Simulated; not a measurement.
# Ge2Cs, a composed functional: a self-consistent calculation at fixed positions

Program: an electronic-structure code (development build), plane waves with its own PAW datasets. The cell is a known structure type with other elements put in, then strained and with its atoms displaced. It was generated, and needn't be a real material.

## Input

Lengths are in Å, energies in eV and positions fractional. Keys for the starting density, mixing and convergence are left out.

```yaml
crystal:
  lattice:
    - [2.336394, 4.039055, -0.003045]
    - [-2.327366, 4.033843, -0.001415]
    - [-0.001793, -0.002833, 5.130842]
  atoms:
    - { symbol: Ge, position: [0.32071, 0.337698, 0.511235] }
    - { symbol: Ge, position: [0.671153, 0.653439, 0.497826] }
    - { symbol: Cs, position: [0.988121, 0.994747, 0.988115] }
kpoints:
  mp_grid: { grid: [5, 5, 4], shift: [0.0, 0.5, 0.5] }
magnetization:
  spin_polarized: false
scf:
  occupations: { method: fermi_dirac }
  lower_state_search: "off"
hamiltonian:
  pseudopotentials: { kind: paw }
  xc: { exchange: { rpw86: 0.17, b88: 0.83 }, correlation: vwn5 }
basis:
  ecutwfc: 420
```

## Result

- Free energy: -14452.7364 eV per cell, -4817.5788 eV per atom (its zero depends on the PAW datasets)
- Energy extrapolated to zero smearing: -14452.6967 eV per cell
- Valence electrons: 37
- k-points at the start of the run: 50
- Spin: not polarised

Electrons near each atom are the smooth valence density's integral over a sphere (radii in Å: Ge 1.40, Cs 1.40). The spheres may overlap, only waves up to 11 Å⁻¹ are summed, and the values aren't ionic charges.

| Atom | Electrons |
|---|---|
| Ge 1 | 12.79 |
| Ge 2 | 12.79 |
| Cs 3 | 6.82 |

Long-wave Fourier components of the smooth valence density, as its integral over the cell times exp(-iG·r), in electrons:

| h k l | d, Å | Re | Im |
|---|---|---|---|
| 0 0 1 | 5.131 | -18.2 | 1.13 |
| 1 0 0 | 4.042 | -5.43 | 0.09 |
| 1 1 0 | 4.036 | -6.46 | -0.09 |
| 0 1 0 | 4.034 | -7.56 | -0.19 |
| 1 0 -1 | 3.177 | 11.7 | 0.45 |
| 1 1 -1 | 3.174 | 14.0 | 0.99 |
| 1 0 1 | 3.173 | 13.2 | 0.47 |
| 0 1 1 | 3.171 | 15.0 | 0.35 |
| 0 1 -1 | 3.171 | 13.6 | 0.44 |
| 1 1 1 | 3.171 | 12.5 | 0.83 |
| 0 0 2 | 2.565 | 19.2 | -0.70 |
| 2 1 0 | 2.333 | 17.8 | 1.56 |
| 1 -1 0 | 2.332 | 17.7 | 0.02 |
| 1 2 0 | 2.329 | 17.7 | 1.53 |

This state isn't known to be the ground state.
